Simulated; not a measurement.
# MgCl, PBE: a self-consistent calculation at fixed positions

Program: an electronic-structure code (development build), plane waves with its own PAW datasets. The cell is a known structure type with other elements put in, at an estimated volume. It was generated, and needn't be a real material.

## Input

Lengths are in Å, energies in eV and positions fractional. Keys for the starting density, mixing and convergence are left out.

```yaml
crystal:
  lattice:
    - [0.0, 2.80777, 2.80777]
    - [2.80777, 0.0, 2.80777]
    - [2.80777, 2.80777, 0.0]
  atoms:
    - { symbol: Mg, position: [0.0, 0.0, 0.0] }
    - { symbol: Cl, position: [0.5, 0.5, 0.5] }
kpoints:
  mp_grid: { grid: [6, 6, 6], shift: [0.0, 0.0, 0.0] }
magnetization:
  spin_polarized: false
scf:
  occupations: { method: fermi_dirac }
  lower_state_search: "off"
hamiltonian:
  pseudopotentials: { kind: paw }
  xc: pbe
basis:
  ecutwfc: 420
```

## Result

- Free energy: -3004.6143 eV per cell, -1502.3072 eV per atom (its zero depends on the PAW datasets)
- Energy extrapolated to zero smearing: -3004.6051 eV per cell
- Valence electrons: 17
- k-points at the start of the run: 16
- Spin: not polarised

Electrons near each atom are the smooth valence density's integral over a sphere (radii in Å: Mg 1.40, Cl 1.28). The spheres may overlap, only waves up to 11 Å⁻¹ are summed, and the values aren't ionic charges.

| Atom | Electrons |
|---|---|
| Mg 1 | 8.76 |
| Cl 2 | 6.21 |

Long-wave Fourier components of the smooth valence density, as its integral over the cell times exp(-iG·r), in electrons:

| h k l | d, Å | Re | Im |
|---|---|---|---|
| 0 1 0 | 3.242 | 3.43 | 0.00 |
| 1 0 0 | 3.242 | 3.43 | 0.00 |
| 0 0 1 | 3.242 | 3.43 | 0.00 |
| 1 1 1 | 3.242 | 3.43 | 0.00 |
| 0 1 1 | 2.808 | 10.0 | 0.00 |
| 1 0 1 | 2.808 | 10.0 | 0.00 |
| 1 1 0 | 2.808 | 10.0 | 0.00 |
| 0 1 -1 | 1.985 | 7.08 | 0.00 |
| 1 0 -1 | 1.985 | 7.08 | 0.00 |
| 1 1 2 | 1.985 | 7.08 | 0.00 |
| 1 2 1 | 1.985 | 7.08 | 0.00 |
| 1 -1 0 | 1.985 | 7.08 | 0.00 |
| 2 1 1 | 1.985 | 7.08 | 0.00 |
| 0 2 1 | 1.693 | 4.49 | 0.00 |

This state isn't known to be the ground state.
